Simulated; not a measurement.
# Pt8Ti, r2SCAN: a self-consistent calculation at fixed positions

Program: an electronic-structure code (development build), plane waves with its own PAW datasets. The cell matches entry 1522696 of the Crystallography Open Database, at 1.015 times its volume per atom.

## Input

Lengths are in Å, energies in eV and positions fractional. Keys for the starting density, mixing and convergence are left out.

```yaml
crystal:
  lattice:
    - [0.0, 0.0, 3.915863]
    - [4.176117, -4.176117, 1.957932]
    - [4.176117, 4.176117, -1.957932]
  atoms:
    - { symbol: Pt, position: [0.333, 0.0, 0.666] }
    - { symbol: Pt, position: [0.333, 0.334, 0.0] }
    - { symbol: Pt, position: [0.667, 0.0, 0.334] }
    - { symbol: Pt, position: [0.667, 0.666, 0.0] }
    - { symbol: Ti, position: [0.0, 0.0, 0.0] }
    - { symbol: Pt, position: [0.0, 0.327, 0.327] }
    - { symbol: Pt, position: [0.327, 0.673, 0.327] }
    - { symbol: Pt, position: [0.0, 0.673, 0.673] }
    - { symbol: Pt, position: [0.673, 0.327, 0.673] }
kpoints:
  mp_grid: { grid: [5, 3, 3], shift: [0.5, 0.5, 0.5] }
magnetization:
  spin_polarized: false
scf:
  occupations: { method: fermi_dirac }
  lower_state_search: "off"
hamiltonian:
  pseudopotentials: { kind: paw }
  xc: r2scan
basis:
  ecutwfc: 500
```

## Result

- Free energy: -102803.0825 eV per cell, -11422.5647 eV per atom (its zero depends on the PAW datasets)
- Energy extrapolated to zero smearing: -102802.9623 eV per cell
- Valence electrons: 156
- k-points at the start of the run: 16
- Spin: not polarised

Electrons near each atom are the smooth valence density's integral over a sphere (radii in Å: Pt 1.40, Ti 1.40). The spheres may overlap, only waves up to 11 Å⁻¹ are summed, and the values aren't ionic charges.

| Atom | Electrons |
|---|---|
| Pt 1 | 17.15 |
| Pt 2 | 17.15 |
| Pt 3 | 17.15 |
| Pt 4 | 17.15 |
| Ti 5 | 10.96 |
| Pt 6 | 17.09 |
| Pt 7 | 17.09 |
| Pt 8 | 17.09 |
| Pt 9 | 17.09 |

Long-wave Fourier components of the smooth valence density, as its integral over the cell times exp(-iG·r), in electrons:

| h k l | d, Å | Re | Im |
|---|---|---|---|
| 0 0 1 | 5.906 | -3.27 | 0.00 |
| 0 1 0 | 5.906 | -3.27 | 0.00 |
| 0 1 1 | 4.176 | -6.76 | 0.00 |
| 0 1 -1 | 4.176 | -6.76 | 0.00 |
| 1 0 0 | 3.546 | -3.33 | 0.00 |
| 1 0 -1 | 3.546 | -3.33 | 0.00 |
| 1 1 0 | 3.546 | -3.33 | 0.00 |
| 1 1 -1 | 3.546 | -3.33 | 0.00 |
| 0 0 2 | 2.953 | -6.43 | 0.00 |
| 0 2 0 | 2.953 | -6.43 | 0.00 |
| 1 0 1 | 2.703 | -3.82 | 0.00 |
| 1 0 -2 | 2.703 | -3.82 | 0.00 |
| 1 1 1 | 2.703 | -3.82 | 0.00 |
| 1 1 -2 | 2.703 | -3.82 | 0.00 |

This state isn't known to be the ground state.
